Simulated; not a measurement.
# Be3WSe4, PBE: a self-consistent calculation at fixed positions

Program: an electronic-structure code (development build), plane waves with its own PAW datasets. The cell is a crystal's, with a point defect. It was generated, and needn't be a real material.

## Input

Lengths are in Å, energies in eV and positions fractional. Keys for the starting density, mixing and convergence are left out.

```yaml
crystal:
  lattice:
    - [-2.488541, 2.573748, 5.075197]
    - [2.683134, -2.615381, 5.19331]
    - [2.649243, 2.657969, 0.03824]
  atoms:
    - { symbol: Be, position: [0.014981, 0.010518, 0.995779] }
    - { symbol: Be, position: [0.014976, 0.508429, 0.521321] }
    - { symbol: Be, position: [0.482624, 0.022698, 0.48917] }
    - { symbol: W, position: [0.498639, 0.515006, 0.987924] }
    - { symbol: Se, position: [0.130266, 0.095291, 0.508741] }
    - { symbol: Se, position: [0.133207, 0.637817, 0.029045] }
    - { symbol: Se, position: [0.623923, 0.118196, 0.975545] }
    - { symbol: Se, position: [0.636309, 0.622594, 0.481239] }
kpoints:
  mp_grid: { grid: [3, 3, 5], shift: [0.5, 0.0, 0.5] }
magnetization:
  spin_polarized: false
scf:
  occupations: { method: fermi_dirac, width: 0.0107 }
  lower_state_search: "off"
hamiltonian:
  pseudopotentials: { kind: paw }
  xc: pbe
basis:
  ecutwfc: 420
```

## Result

- Free energy: -32538.7611 eV per cell, -4067.3451 eV per atom (its zero depends on the PAW datasets)
- Energy extrapolated to zero smearing: -32538.7604 eV per cell
- Valence electrons: 84
- k-points at the start of the run: 23
- Spin: not polarised

Electrons near each atom are the smooth valence density's integral over a sphere (radii in Å: Be 1.31, W 1.40, Se 1.40). The spheres may overlap, only waves up to 11 Å⁻¹ are summed, and the values aren't ionic charges.

| Atom | Electrons |
|---|---|
| Be 1 | 2.24 |
| Be 2 | 1.91 |
| Be 3 | 2.17 |
| W 4 | 13.23 |
| Se 5 | 15.32 |
| Se 6 | 15.64 |
| Se 7 | 15.35 |
| Se 8 | 15.72 |

Long-wave Fourier components of the smooth valence density, as its integral over the cell times exp(-iG·r), in electrons:

| h k l | d, Å | Re | Im |
|---|---|---|---|
| 0 1 0 | 6.055 | -7.48 | 4.04 |
| 1 0 0 | 5.872 | -10.5 | -0.70 |
| 1 1 0 | 5.131 | 12.2 | -0.85 |
| 0 0 1 | 3.752 | 8.03 | -0.35 |
| 1 -1 0 | 3.662 | 7.88 | -2.91 |
| 0 1 1 | 3.203 | -3.64 | 3.66 |
| 1 0 1 | 3.183 | -9.38 | -2.41 |
| 0 1 -1 | 3.176 | -11.5 | -3.14 |
| 1 0 -1 | 3.140 | -6.78 | 1.12 |
| 1 2 0 | 3.139 | -6.00 | 1.27 |
| 2 1 0 | 3.062 | -3.36 | -3.32 |
| 1 1 1 | 3.059 | 8.66 | 43.1 |
| 0 2 0 | 3.027 | 12.5 | -44.7 |
| 1 1 -1 | 2.999 | 9.10 | 41.8 |

This state isn't known to be the ground state.
